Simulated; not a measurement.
# MoAgCs2F6, LDA +U with spin-orbit coupling: a self-consistent calculation at fixed positions

Program: an electronic-structure code (development build), plane waves with its own PAW datasets. The cell is a known structure type with other elements put in, at an estimated volume. It was generated, and needn't be a real material.

## Input

Lengths are in Å, energies in eV and positions fractional. Keys for the starting density, mixing and convergence are left out.

```yaml
crystal:
  lattice:
    - [0.0, 4.34977985, 4.34977985]
    - [4.34977985, 0.0, 4.34977985]
    - [4.34977985, 4.34977985, 0.0]
  atoms:
    - { symbol: Mo, position: [0.0, 0.0, 0.0] }
    - { symbol: Ag, position: [0.5, 0.5, 0.5] }
    - { symbol: Cs, position: [0.25, 0.25, 0.25] }
    - { symbol: Cs, position: [0.75, 0.75, 0.75] }
    - { symbol: F, position: [0.767829647, 0.232170353, 0.232170353] }
    - { symbol: F, position: [0.232170353, 0.767829647, 0.767829647] }
    - { symbol: F, position: [0.232170353, 0.767829647, 0.232170353] }
    - { symbol: F, position: [0.767829647, 0.232170353, 0.767829647] }
    - { symbol: F, position: [0.232170353, 0.232170353, 0.767829647] }
    - { symbol: F, position: [0.767829647, 0.767829647, 0.232170353] }
kpoints:
  mp_grid: { grid: [4, 4, 4], shift: [0.0, 0.0, 0.0] }
magnetization:
  noncollinear: true
  spin_orbit: true
scf:
  occupations: { method: fermi_dirac }
hamiltonian:
  pseudopotentials: { kind: paw_fr }
  xc: lda
  hubbard:
    projectors: all-electron-ortho-atomic
    sites: [{ species: Mo, l: d, u_eff: 3.02 }]
basis:
  ecutwfc: 420
```

## Result

- Free energy: -28087.2289 eV per cell, -2808.7229 eV per atom (its zero depends on the PAW datasets)
- Energy extrapolated to zero smearing: -28087.1600 eV per cell
- Valence electrons: 93
- k-points at the start of the run: 36 (the crystal's symmetry wasn't imposed)
- Spin: spinor wavefunctions, with every site's spin moment under 0.01 μB

Electrons near each atom are the smooth valence density's integral over a sphere (radii in Å: Mo 1.40, Ag 1.40, Cs 1.40, F 0.96). The spheres may overlap, only waves up to 11 Å⁻¹ are summed, and the values aren't ionic charges.

| Atom | Electrons |
|---|---|
| Mo 1 | 13.03 |
| Ag 2 | 17.94 |
| Cs 3 | 6.69 |
| Cs 4 | 6.69 |
| F 5 | 6.71 |
| F 6 | 6.71 |
| F 7 | 6.70 |
| F 8 | 6.70 |
| F 9 | 6.71 |
| F 10 | 6.71 |

Eigenvalues of the Hubbard occupation matrices (spin and orbital together):

- Mo 1 4d: 0.14 0.14 0.24 0.24 0.24 0.24 0.59 0.59 0.99 0.99

Long-wave Fourier components of the smooth valence density, as its integral over the cell times exp(-iG·r), in electrons:

| h k l | d, Å | Re | Im |
|---|---|---|---|
| 0 0 1 | 5.023 | -0.96 | 0.00 |
| 0 1 0 | 5.023 | -0.96 | 0.00 |
| 1 0 0 | 5.023 | -0.96 | 0.00 |
| 1 1 1 | 5.023 | -0.96 | 0.00 |
| 0 1 1 | 4.350 | 28.1 | 0.00 |
| 1 0 1 | 4.350 | 28.1 | 0.00 |
| 1 1 0 | 4.350 | 28.1 | 0.00 |
| 1 2 1 | 3.076 | 16.5 | 0.00 |
| 2 1 1 | 3.076 | 16.5 | 0.00 |
| 0 1 -1 | 3.076 | 16.5 | 0.00 |
| 1 0 -1 | 3.076 | 16.5 | 0.00 |
| 1 1 2 | 3.076 | 16.5 | 0.00 |
| 1 -1 0 | 3.076 | 16.5 | 0.00 |
| 0 1 2 | 2.623 | -5.89 | 0.00 |

A later search on this cell and these settings reached a state 153 meV per atom lower, so the state above isn't the ground state.
